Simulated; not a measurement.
# CdK4P2, PBE with spin-orbit coupling: a self-consistent calculation at fixed positions

Program: an electronic-structure code (development build), plane waves with its own PAW datasets. The cell is a known structure type with other elements put in, at an estimated volume, with no exact symmetry. It was generated, and needn't be a real material.

## Input

Lengths are in Å, energies in eV and positions fractional. Keys for the starting density, mixing and convergence are left out.

```yaml
crystal:
  lattice:
    - [3.01607714, 5.60924426, -0.08941457]
    - [-3.25202505, 5.74546819, -0.00766976]
    - [-3.30280242, 1.87181466, 10.61484223]
  atoms:
    - { symbol: Cd, position: [0.021895, 0.036688, 0.014316] }
    - { symbol: K, position: [0.378299, 0.220319, 0.178827] }
    - { symbol: K, position: [0.624555, 0.796469, 0.831558] }
    - { symbol: P, position: [0.101064, 0.772519, 0.259118] }
    - { symbol: P, position: [0.891923, 0.233241, 0.721989] }
    - { symbol: K, position: [0.20133, 0.592336, 0.641825] }
    - { symbol: K, position: [0.790599, 0.393735, 0.399975] }
kpoints:
  mp_grid: { grid: [4, 4, 2], shift: [0.0, 0.5, 0.5] }
magnetization:
  noncollinear: true
  spin_orbit: true
scf:
  occupations: { method: cold, width: 0.119 }
hamiltonian:
  pseudopotentials: { kind: paw_fr }
  xc: pbe
basis:
  ecutwfc: 420
```

## Result

- Free energy: -15920.2280 eV per cell, -2274.3183 eV per atom (its zero depends on the PAW datasets)
- Energy extrapolated to zero smearing: -15920.2280 eV per cell
- Valence electrons: 66
- k-points at the start of the run: 16
- Spin: spinor wavefunctions, with every site's spin moment under 0.01 μB

Electrons near each atom are the smooth valence density's integral over a sphere (radii in Å: Cd 1.40, K 1.40, P 1.39). The spheres may overlap, only waves up to 11 Å⁻¹ are summed, and the values aren't ionic charges.

| Atom | Electrons |
|---|---|
| Cd 1 | 18.59 |
| K 2 | 7.79 |
| K 3 | 7.79 |
| P 4 | 4.08 |
| P 5 | 4.02 |
| K 6 | 7.79 |
| K 7 | 7.79 |

Long-wave Fourier components of the smooth valence density, as its integral over the cell times exp(-iG·r), in electrons:

| h k l | d, Å | Re | Im |
|---|---|---|---|
| 0 0 1 | 10.586 | 13.8 | -0.43 |
| 1 1 0 | 5.602 | 14.8 | -5.26 |
| 0 1 1 | 5.514 | 16.3 | -4.52 |
| 1 1 1 | 5.312 | 8.92 | -6.65 |
| 0 0 2 | 5.293 | 1.75 | -3.73 |
| 1 0 0 | 5.284 | 17.1 | -2.03 |
| 0 1 0 | 5.245 | 9.69 | -4.62 |
| 1 0 -1 | 5.149 | 13.2 | -2.76 |
| 1 1 -1 | 4.655 | 4.24 | -2.81 |
| 0 1 2 | 4.599 | 7.55 | -6.90 |
| 1 0 1 | 4.395 | 4.94 | -4.14 |
| 1 1 2 | 4.194 | 32.0 | -12.8 |
| 1 0 -2 | 4.171 | 34.7 | 5.42 |
| 0 1 -1 | 4.165 | 34.3 | 0.16 |

This state isn't known to be the ground state.
